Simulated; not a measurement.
# AgRu, PBE: a self-consistent calculation at fixed positions

Program: an electronic-structure code (development build), plane waves with its own PAW datasets. The cell is a known structure type with other elements put in, at an estimated volume. It was generated, and needn't be a real material.

## Input

Lengths are in Å, energies in eV and positions fractional. Keys for the starting density, mixing and convergence are left out.

```yaml
crystal:
  lattice:
    - [0.0, 2.43210856, 2.43210856]
    - [2.43210856, 0.0, 2.43210856]
    - [2.43210856, 2.43210856, 0.0]
  atoms:
    - { symbol: Ag, position: [0.0, 0.0, 0.0] }
    - { symbol: Ru, position: [0.5, 0.5, 0.5], spin: 2, spin_axis: [1.0, 0.0, 0.0] }
kpoints:
  mp_grid: { grid: [6, 6, 6], shift: [0.0, 0.0, 0.0] }
magnetization:
  noncollinear: true
  spin_orbit: false
  spin_spiral: { q: [0.0, 0.0, 0.0] }
scf:
  occupations: { method: methfessel_paxton, width: 0.2025 }
hamiltonian:
  pseudopotentials: { kind: paw }
  xc: pbe
basis:
  ecutwfc: 420
```

## Result

- Free energy: -13464.8817 eV per cell, -6732.4408 eV per atom (its zero depends on the PAW datasets)
- Energy extrapolated to zero smearing: -13464.8804 eV per cell
- Valence electrons: 35
- k-points at the start of the run: 16
- Spin: spinor wavefunctions

Electrons near each atom are the smooth valence density's integral over a sphere (radii in Å: Ag 1.40, Ru 1.40). The spheres may overlap, only waves up to 11 Å⁻¹ are summed, and the values aren't ionic charges. The spin moments are the program's own, under a smooth weight round each atom that overlaps its neighbours', so an atom can show some of a neighbour's spin and they needn't add up to the total. Each is in the spiral's frame at its atom.

| Atom | Electrons | Spin moment (x, y, z), μB |
|---|---|---|
| Ag 1 | 18.85 | 0.14, 0.00, 0.00 |
| Ru 2 | 15.48 | 0.77, 0.00, 0.00 |

Long-wave Fourier components of the smooth valence density, as its integral over the cell times exp(-iG·r), in electrons:

| h k l | d, Å | Re | Im |
|---|---|---|---|
| 0 0 1 | 2.808 | 2.88 | 0.00 |
| 0 1 0 | 2.808 | 2.88 | 0.00 |
| 1 0 0 | 2.808 | 2.88 | 0.00 |
| 1 1 1 | 2.808 | 2.88 | 0.00 |
| 0 1 1 | 2.432 | 18.1 | 0.00 |
| 1 0 1 | 2.432 | 18.1 | 0.00 |
| 1 1 0 | 2.432 | 18.1 | 0.00 |
| 0 1 -1 | 1.720 | 11.0 | 0.00 |
| 1 0 -1 | 1.720 | 11.0 | 0.00 |
| 1 1 2 | 1.720 | 11.0 | 0.00 |
| 1 -1 0 | 1.720 | 11.0 | 0.00 |
| 1 2 1 | 1.720 | 11.0 | 0.00 |
| 2 1 1 | 1.720 | 11.0 | 0.00 |
| 0 1 2 | 1.467 | 1.83 | 0.00 |

This state isn't known to be the ground state.
